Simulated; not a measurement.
# Co4As12, a composed functional: a self-consistent calculation at fixed positions

Program: an electronic-structure code (development build), plane waves with its own PAW datasets. The cell matches entry 2106188 of the Crystallography Open Database, at 1.047 times its volume per atom.

## Input

Lengths are in Å, energies in eV and positions fractional. Keys for the starting density, mixing and convergence are left out.

```yaml
crystal:
  lattice:
    - [-4.160491, 4.160491, 4.160491]
    - [4.160491, -4.160491, 4.160491]
    - [4.160491, 4.160491, -4.160491]
  atoms:
    - { symbol: Co, position: [0.5, 0.5, 0.5] }
    - { symbol: Co, position: [0.0, 0.0, 0.5] }
    - { symbol: Co, position: [0.5, 0.0, 0.0] }
    - { symbol: Co, position: [0.0, 0.5, 0.0] }
    - { symbol: As, position: [0.4934, 0.1503, 0.3431] }
    - { symbol: As, position: [0.8072, 0.1503, 0.6569] }
    - { symbol: As, position: [0.5066, 0.8497, 0.6569] }
    - { symbol: As, position: [0.1928, 0.8497, 0.3431] }
    - { symbol: As, position: [0.3431, 0.4934, 0.1503] }
    - { symbol: As, position: [0.6569, 0.8072, 0.1503] }
    - { symbol: As, position: [0.6569, 0.5066, 0.8497] }
    - { symbol: As, position: [0.3431, 0.1928, 0.8497] }
    - { symbol: As, position: [0.1503, 0.3431, 0.4934] }
    - { symbol: As, position: [0.1503, 0.6569, 0.8072] }
    - { symbol: As, position: [0.8497, 0.6569, 0.5066] }
    - { symbol: As, position: [0.8497, 0.3431, 0.1928] }
kpoints:
  mp_grid: { grid: [3, 3, 3], shift: [0.5, 0.5, 0.5] }
magnetization:
  spin_polarized: false
scf:
  occupations: { method: fermi_dirac }
  lower_state_search: "off"
hamiltonian:
  pseudopotentials: { kind: paw }
  xc: { exchange: pbe, correlation: lda }
basis:
  ecutwfc: 420
```

## Result

- Free energy: -79340.0834 eV per cell, -4958.7552 eV per atom (its zero depends on the PAW datasets)
- Energy extrapolated to zero smearing: -79340.0732 eV per cell
- Valence electrons: 248
- k-points at the start of the run: 4
- Spin: not polarised

Electrons near each atom are the smooth valence density's integral over a sphere (radii in Å: Co 1.39, As 1.40). The spheres may overlap, only waves up to 11 Å⁻¹ are summed, and the values aren't ionic charges.

| Atom | Electrons |
|---|---|
| Co 1 | 17.19 |
| Co 2 | 17.19 |
| Co 3 | 17.19 |
| Co 4 | 17.19 |
| As 5 | 14.14 |
| As 6 | 14.14 |
| As 7 | 14.14 |
| As 8 | 14.14 |
| As 9 | 14.14 |
| As 10 | 14.14 |
| As 11 | 14.14 |
| As 12 | 14.14 |
| As 13 | 14.14 |
| As 14 | 14.14 |
| As 15 | 14.14 |
| As 16 | 14.14 |

Long-wave Fourier components of the smooth valence density, as its integral over the cell times exp(-iG·r), in electrons:

| h k l | d, Å | Re | Im |
|---|---|---|---|
| 0 0 1 | 5.884 | -15.4 | 0.00 |
| 0 1 0 | 5.884 | -15.4 | 0.00 |
| 0 1 -1 | 5.884 | -15.4 | 0.00 |
| 1 0 0 | 5.884 | -15.4 | 0.00 |
| 1 0 -1 | 5.884 | -15.4 | 0.00 |
| 1 -1 0 | 5.884 | -15.4 | 0.00 |
| 1 1 -1 | 4.160 | -43.8 | 0.00 |
| 1 -1 1 | 4.160 | -43.8 | 0.00 |
| 1 -1 -1 | 4.160 | -43.8 | 0.00 |
| 0 2 -1 | 3.397 | -16.5 | 0.00 |
| 1 1 0 | 3.397 | -16.5 | 0.00 |
| 1 1 -2 | 3.397 | -16.5 | 0.00 |
| 2 0 -1 | 3.397 | -16.5 | 0.00 |
| 2 -1 0 | 3.397 | -16.5 | 0.00 |

This state isn't known to be the ground state.
